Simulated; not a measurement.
# Pb2S2Br6, revPBE: a self-consistent calculation at fixed positions

Program: an electronic-structure code (development build), plane waves with its own PAW datasets. The cell is a known structure type with other elements put in, at an estimated volume. It was generated, and needn't be a real material.

## Input

Lengths are in Å, energies in eV and positions fractional. Keys for the starting density, mixing and convergence are left out.

```yaml
crystal:
  lattice:
    - [5.701177, 0.0, 0.0]
    - [0.0, 6.749029, 0.0]
    - [-2.266841, 0.0, 7.782239]
  atoms:
    - { symbol: Pb, position: [0.6458, 0.25, 0.2806] }
    - { symbol: Pb, position: [0.3542, 0.75, 0.7194] }
    - { symbol: S, position: [0.0857, 0.75, 0.1756] }
    - { symbol: S, position: [0.9143, 0.25, 0.8244] }
    - { symbol: Br, position: [0.7408, 0.75, 0.1409] }
    - { symbol: Br, position: [0.2592, 0.25, 0.8591] }
    - { symbol: Br, position: [0.1996, 0.527, 0.3269] }
    - { symbol: Br, position: [0.8004, 0.027, 0.6731] }
    - { symbol: Br, position: [0.8004, 0.473, 0.6731] }
    - { symbol: Br, position: [0.1996, 0.973, 0.3269] }
kpoints:
  mp_grid: { grid: [4, 3, 3], shift: [0.0, 0.0, 0.5] }
magnetization:
  spin_polarized: false
scf:
  occupations: { method: fermi_dirac }
  lower_state_search: "off"
hamiltonian:
  pseudopotentials: { kind: paw }
  xc: revpbe
basis:
  ecutwfc: 420
```

## Result

- Free energy: -42354.5823 eV per cell, -4235.4582 eV per atom (its zero depends on the PAW datasets)
- Energy extrapolated to zero smearing: -42354.4607 eV per cell
- Valence electrons: 82
- k-points at the start of the run: 14
- Spin: not polarised

Electrons near each atom are the smooth valence density's integral over a sphere (radii in Å: Pb 1.40, S 1.32, Br 1.40). The spheres may overlap, only waves up to 11 Å⁻¹ are summed, and the values aren't ionic charges.

| Atom | Electrons |
|---|---|
| Pb 1 | 11.87 |
| Pb 2 | 11.87 |
| S 3 | 6.65 |
| S 4 | 6.65 |
| Br 5 | 6.54 |
| Br 6 | 6.54 |
| Br 7 | 6.51 |
| Br 8 | 6.51 |
| Br 9 | 6.51 |
| Br 10 | 6.51 |

Long-wave Fourier components of the smooth valence density, as its integral over the cell times exp(-iG·r), in electrons:

| h k l | d, Å | Re | Im |
|---|---|---|---|
| 0 0 1 | 7.782 | -3.69 | 0.00 |
| 1 0 0 | 5.474 | 0.09 | 0.00 |
| 1 0 -1 | 5.216 | -1.03 | 0.00 |
| 0 1 1 | 5.099 | -2.69 | 0.00 |
| 0 1 -1 | 5.099 | 2.69 | 0.00 |
| 1 1 0 | 4.251 | 13.6 | 0.00 |
| 1 -1 0 | 4.251 | -13.6 | 0.00 |
| 1 1 -1 | 4.127 | -25.6 | 0.00 |
| 1 -1 -1 | 4.127 | 25.6 | 0.00 |
| 1 0 1 | 3.983 | 6.30 | 0.00 |
| 0 0 2 | 3.891 | -32.1 | 0.00 |
| 1 0 -2 | 3.697 | -7.30 | 0.00 |
| 1 1 1 | 3.430 | 8.60 | 0.00 |
| 1 -1 1 | 3.430 | -8.60 | 0.00 |

This state isn't known to be the ground state.
